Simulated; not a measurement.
# MnSm3, LDA: a self-consistent calculation at fixed positions

Program: an electronic-structure code (development build), plane waves with its own PAW datasets. The cell is a known structure type with other elements put in, at an estimated volume. It was generated, and needn't be a real material.

## Input

Lengths are in Å, energies in eV and positions fractional. Keys for the starting density, mixing and convergence are left out.

```yaml
crystal:
  lattice:
    - [5.36272377, 0.0, 0.0]
    - [0.0, 5.36272377, 0.0]
    - [0.0, 0.0, 5.36272377]
  atoms:
    - { symbol: Mn, position: [0.0, 0.0, 0.0] }
    - { symbol: Sm, position: [0.5, 0.0, 0.0] }
    - { symbol: Sm, position: [0.0, 0.5, 0.0] }
    - { symbol: Sm, position: [0.0, 0.0, 0.5] }
kpoints:
  mp_grid: { grid: [4, 4, 4], shift: [0.0, 0.0, 0.0] }
magnetization:
  spin_polarized: false
scf:
  occupations: { method: fermi_dirac }
  lower_state_search: "off"
hamiltonian:
  pseudopotentials: { kind: paw }
  xc: lda
basis:
  ecutwfc: 420
```

## Result

- Free energy: -27971.8101 eV per cell, -6992.9525 eV per atom (its zero depends on the PAW datasets)
- Energy extrapolated to zero smearing: -27970.6245 eV per cell
- Valence electrons: 63
- k-points at the start of the run: 10
- Spin: not polarised

Electrons near each atom are the smooth valence density's integral over a sphere (radii in Å: Mn 1.40, Sm 1.40). The spheres may overlap, only waves up to 11 Å⁻¹ are summed, and the values aren't ionic charges.

| Atom | Electrons |
|---|---|
| Mn 1 | 14.85 |
| Sm 2 | 13.79 |
| Sm 3 | 13.79 |
| Sm 4 | 13.79 |

Long-wave Fourier components of the smooth valence density, as its integral over the cell times exp(-iG·r), in electrons:

| h k l | d, Å | Re | Im |
|---|---|---|---|
| 0 0 1 | 5.363 | 26.1 | 0.00 |
| 0 1 0 | 5.363 | 26.1 | 0.00 |
| 1 0 0 | 5.363 | 26.1 | 0.00 |
| 0 1 1 | 3.792 | 1.58 | 0.00 |
| 0 1 -1 | 3.792 | 1.58 | 0.00 |
| 1 0 1 | 3.792 | 1.58 | 0.00 |
| 1 0 -1 | 3.792 | 1.58 | 0.00 |
| 1 1 0 | 3.792 | 1.58 | 0.00 |
| 1 -1 0 | 3.792 | 1.58 | 0.00 |
| 1 1 1 | 3.096 | -16.3 | 0.00 |
| 1 1 -1 | 3.096 | -16.3 | 0.00 |
| 1 -1 1 | 3.096 | -16.3 | 0.00 |
| 1 -1 -1 | 3.096 | -16.3 | 0.00 |
| 0 0 2 | 2.681 | 32.9 | 0.00 |

This state isn't known to be the ground state.
